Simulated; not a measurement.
# Be2, r2SCAN: a self-consistent calculation at fixed positions

Program: an electronic-structure code (development build), plane waves with its own PAW datasets. The system is an isolated atom, molecule or cluster in a periodic box.

## Input

Lengths are in Å, energies in eV and positions fractional. Keys for the starting density, mixing and convergence are left out.

```yaml
crystal:
  lattice:
    - [13.048656, 0.0, 0.0]
    - [0.0, 10.755752, 0.0]
    - [0.0, 0.0, 11.028721]
  atoms:
    - { symbol: Be, position: [0.242593, 0.73677, 0.659778] }
    - { symbol: Be, position: [0.098412, 0.756874, 0.685632] }
kpoints:
  mp_grid: { grid: [1, 1, 1], shift: [0.0, 0.0, 0.0] }
magnetization:
  spin_polarized: false
scf:
  occupations: { method: methfessel_paxton, width: 0.0677 }
  lower_state_search: "off"
hamiltonian:
  pseudopotentials: { kind: paw }
  xc: r2scan
basis:
  ecutwfc: 500
```

## Result

- Free energy: -178.8045 eV per cell, -89.4022 eV per atom (its zero depends on the PAW datasets)
- Energy extrapolated to zero smearing: -178.8045 eV per cell
- Valence electrons: 4
- k-points at the start of the run: 1
- Spin: not polarised

Electrons near each atom are the smooth valence density's integral over a sphere (radii in Å: Be 1.31). The spheres may overlap, only waves up to 11 Å⁻¹ are summed, and the values aren't ionic charges.

| Atom | Electrons |
|---|---|
| Be 1 | 1.35 |
| Be 2 | 1.35 |

Long-wave Fourier components of the smooth valence density, as its integral over the cell times exp(-iG·r), in electrons:

| h k l | d, Å | Re | Im |
|---|---|---|---|
| 1 0 0 | 13.049 | 1.53 | -2.80 |
| 0 0 1 | 11.029 | -1.67 | 3.17 |
| 0 1 0 | 10.756 | -0.07 | 3.57 |
| 1 0 1 | 8.423 | 1.68 | 2.52 |
| 1 0 -1 | 8.423 | -2.71 | -0.04 |
| 1 1 0 | 8.300 | 2.59 | 1.48 |
| 1 -1 0 | 8.300 | -2.43 | -1.26 |
| 0 1 1 | 7.700 | -2.78 | -1.54 |
| 0 1 -1 | 7.700 | 2.88 | -1.45 |
| 1 1 1 | 6.632 | -2.37 | 1.51 |
| 1 1 -1 | 6.632 | 0.09 | -2.57 |
| 1 -1 1 | 6.632 | 2.16 | -1.50 |
| 1 -1 -1 | 6.632 | 0.01 | 2.31 |
| 2 0 0 | 6.524 | -0.82 | -1.27 |

This state isn't known to be the ground state.
